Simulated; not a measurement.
# Ni2Ca4N4PCuHf, PBE: a self-consistent calculation at fixed positions

Program: an electronic-structure code (development build), plane waves with its own PAW datasets. The cell is a stack of two films. It was generated, and needn't be a real material.

## Input

Lengths are in Å, energies in eV and positions fractional. Keys for the starting density, mixing and convergence are left out.

```yaml
crystal:
  lattice:
    - [3.782052, -0.012465, -0.026464]
    - [0.937564, -6.409416, 0.025556]
    - [-0.075114, -0.053449, 10.697265]
  atoms:
    - { symbol: Ni, position: [0.430127, 0.976273, 0.157808] }
    - { symbol: Ni, position: [0.346199, 0.145037, 0.488053] }
    - { symbol: Ca, position: [0.759279, 0.336175, 0.273786] }
    - { symbol: Ca, position: [0.661382, 0.50478, 0.589908] }
    - { symbol: Ca, position: [0.115262, 0.629389, 0.043501] }
    - { symbol: Ca, position: [0.031927, 0.77082, 0.380363] }
    - { symbol: "N", position: [0.583764, 0.716171, 0.212752] }
    - { symbol: "N", position: [0.495935, 0.875566, 0.529488] }
    - { symbol: "N", position: [0.309594, 0.247722, 0.114439] }
    - { symbol: "N", position: [0.232444, 0.406253, 0.435772] }
    - { symbol: P, position: [0.759964, 0.59907, 0.88695] }
    - { symbol: Cu, position: [0.765438, 0.011972, 0.890351] }
    - { symbol: Hf, position: [0.269209, 0.371103, 0.782198] }
kpoints:
  mp_grid: { grid: [5, 3, 2], shift: [0.5, 0.0, 0.0] }
magnetization:
  spin_polarized: false
scf:
  occupations: { method: fermi_dirac }
  lower_state_search: "off"
hamiltonian:
  pseudopotentials: { kind: paw }
  xc: pbe
basis:
  ecutwfc: 420
```

## Result

- Free energy: -43582.8796 eV per cell, -3352.5292 eV per atom (its zero depends on the PAW datasets)
- Energy extrapolated to zero smearing: -43582.6831 eV per cell
- Valence electrons: 146
- k-points at the start of the run: 16
- Spin: not polarised

Electrons near each atom are the smooth valence density's integral over a sphere (radii in Å: Ni 1.38, Ca 1.40, N 1.02, P 1.39, Cu 1.40, Hf 1.40). The spheres may overlap, only waves up to 11 Å⁻¹ are summed, and the values aren't ionic charges.

| Atom | Electrons |
|---|---|
| Ni 1 | 18.18 |
| Ni 2 | 18.24 |
| Ca 3 | 8.47 |
| Ca 4 | 8.63 |
| Ca 5 | 8.83 |
| Ca 6 | 8.51 |
| N 7 | 4.73 |
| N 8 | 4.63 |
| N 9 | 4.60 |
| N 10 | 4.79 |
| P 11 | 4.79 |
| Cu 12 | 18.06 |
| Hf 13 | 23.82 |

Long-wave Fourier components of the smooth valence density, as its integral over the cell times exp(-iG·r), in electrons:

| h k l | d, Å | Re | Im |
|---|---|---|---|
| 0 0 1 | 10.696 | 3.35 | 1.10 |
| 0 1 0 | 6.406 | 6.17 | -18.4 |
| 0 1 1 | 5.520 | 24.4 | -7.93 |
| 0 1 -1 | 5.472 | -8.06 | 25.8 |
| 0 0 2 | 5.348 | -0.01 | 11.0 |
| 0 1 2 | 4.126 | 23.8 | 9.12 |
| 0 1 -2 | 4.085 | 8.98 | 7.35 |
| 1 0 0 | 3.740 | -22.6 | -18.7 |
| 0 0 3 | 3.565 | -45.6 | -4.94 |
| 1 0 -1 | 3.547 | 6.00 | 5.19 |
| 1 0 1 | 3.514 | 6.59 | 17.4 |
| 1 1 0 | 3.461 | -36.7 | 20.3 |
| 1 1 -1 | 3.301 | 27.9 | 16.8 |
| 1 1 1 | 3.284 | -21.7 | 15.8 |

This state isn't known to be the ground state.
